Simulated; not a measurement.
# RbIO3, r2SCAN: a self-consistent calculation at fixed positions

Program: an electronic-structure code (development build), plane waves with its own PAW datasets. The cell is strained, with displaced atoms. It was generated, and needn't be a real material.

## Input

Lengths are in Å, energies in eV and positions fractional. Keys for the starting density, mixing and convergence are left out.

```yaml
crystal:
  lattice:
    - [4.37172, -0.0868, 0.04942]
    - [-0.0868, 4.48373, -0.231211]
    - [0.04942, -0.231211, 4.585899]
  atoms:
    - { symbol: Rb, position: [0.991579, 0.992235, 0.008346] }
    - { symbol: I, position: [0.504819, 0.518459, 0.497968] }
    - { symbol: O, position: [0.531356, 0.516667, 0.988021] }
    - { symbol: O, position: [0.008879, 0.516565, 0.49581] }
    - { symbol: O, position: [0.517713, 0.023841, 0.489241] }
kpoints:
  mp_grid: { grid: [4, 4, 4], shift: [0.5, 0.0, 0.5] }
magnetization:
  spin_polarized: false
scf:
  occupations: { method: fermi_dirac, width: 0.0176 }
  lower_state_search: "off"
hamiltonian:
  pseudopotentials: { kind: paw }
  xc: r2scan
basis:
  ecutwfc: 500
```

## Result

- Free energy: -12506.5236 eV per cell, -2501.3047 eV per atom (its zero depends on the PAW datasets)
- Energy extrapolated to zero smearing: -12506.5236 eV per cell
- Valence electrons: 44
- k-points at the start of the run: 32
- Spin: not polarised

Electrons near each atom are the smooth valence density's integral over a sphere (radii in Å: Rb 1.40, I 1.40, O 0.95). The spheres may overlap, only waves up to 11 Å⁻¹ are summed, and the values aren't ionic charges.

| Atom | Electrons |
|---|---|
| Rb 1 | 7.47 |
| I 2 | 14.71 |
| O 3 | 5.48 |
| O 4 | 5.55 |
| O 5 | 5.52 |

Long-wave Fourier components of the smooth valence density, as the integral over the cell of the density times exp(-iG·r), in electrons:

| h k l | d, Å | Re | Im |
|---|---|---|---|
| 0 0 1 | 4.567 | -11.9 | -0.59 |
| 0 1 0 | 4.464 | -11.7 | 2.07 |
| 1 0 0 | 4.369 | -11.7 | 2.03 |
| 0 1 -1 | 3.367 | 10.6 | 0.39 |
| 1 0 1 | 3.188 | 10.1 | 0.33 |
| 1 -1 0 | 3.183 | 9.99 | 0.07 |
| 1 0 -1 | 3.127 | 9.98 | 0.82 |
| 1 1 0 | 3.065 | 9.56 | -0.46 |
| 0 1 1 | 3.042 | 9.55 | -0.88 |
| 1 -1 1 | 2.723 | 7.10 | -0.39 |
| 1 1 -1 | 2.614 | 6.23 | -1.62 |
| 1 -1 -1 | 2.512 | 6.33 | -1.11 |
| 1 1 1 | 2.482 | 6.13 | -0.85 |
| 0 0 2 | 2.284 | 20.7 | 1.13 |

This state isn't known to be the ground state.
